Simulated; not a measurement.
# Sr2B2, PBE0: a self-consistent calculation at fixed positions

Program: an electronic-structure code (development build), plane waves with its own PAW datasets. The cell is a known structure type with other elements put in, at an estimated volume. It was generated, and needn't be a real material.

## Input

Lengths are in Å, energies in eV and positions fractional. Keys for the starting density, mixing and convergence are left out.

```yaml
crystal:
  lattice:
    - [4.470488, 0.0, 0.0]
    - [2.235244, -5.243337, 0.0]
    - [0.0, 0.0, -3.73929]
  atoms:
    - { symbol: Sr, position: [0.36, 0.28, 0.75] }
    - { symbol: Sr, position: [0.64, 0.72, 0.25] }
    - { symbol: B, position: [0.066, 0.868, 0.75] }
    - { symbol: B, position: [0.934, 0.132, 0.25] }
kpoints:
  mp_grid: { grid: [3, 2, 3], shift: [0, 0, 0] }
magnetization:
  spin_polarized: false
scf:
  occupations: { method: cold, width: 0.0103 }
hamiltonian:
  pseudopotentials: { kind: paw }
  xc: pbe0
basis:
  ecutwfc: 420
```

## Result

The hybrid ran on the mesh above. Its free energy and density were then corrected to a 5×4×5 mesh, by adding the change that a PBE run showed between the two meshes.

- Free energy: -7402.0411 eV per cell, -1850.5103 eV per atom (its zero depends on the PAW datasets)
- Valence electrons: 26
- k-points at the start of the run: 8
- Spin: not polarised

Electrons near each atom are the smooth valence density's integral over a sphere (radii in Å: Sr 1.40, B 1.15). The spheres may overlap, only waves up to 11 Å⁻¹ are summed, and the values aren't ionic charges.

| Atom | Electrons |
|---|---|
| Sr 1 | 8.09 |
| Sr 2 | 8.09 |
| B 3 | 2.31 |
| B 4 | 2.31 |

Long-wave Fourier components of the smooth valence density, as its integral over the cell times exp(-iG·r), in electrons:

| h k l | d, Å | Re | Im |
|---|---|---|---|
| 0 1 0 | 5.243 | 0.51 | 0.00 |
| 1 0 0 | 4.112 | -4.19 | 0.00 |
| 1 1 0 | 4.112 | -4.20 | 0.00 |
| 0 1 1 | 3.044 | 7.16 | 0.00 |
| 0 1 -1 | 3.044 | -7.16 | 0.00 |
| 1 0 1 | 2.767 | 7.51 | 0.00 |
| 1 0 -1 | 2.767 | -7.51 | 0.00 |
| 1 1 1 | 2.767 | -7.51 | 0.00 |
| 1 1 -1 | 2.767 | 7.51 | 0.00 |
| 1 2 0 | 2.754 | 7.81 | 0.00 |
| 1 -1 0 | 2.754 | 7.80 | 0.00 |
| 0 2 0 | 2.622 | -7.65 | 0.00 |
| 2 1 0 | 2.235 | 6.94 | 0.00 |
| 1 2 1 | 2.217 | -3.81 | 0.00 |

This state isn't known to be the ground state.
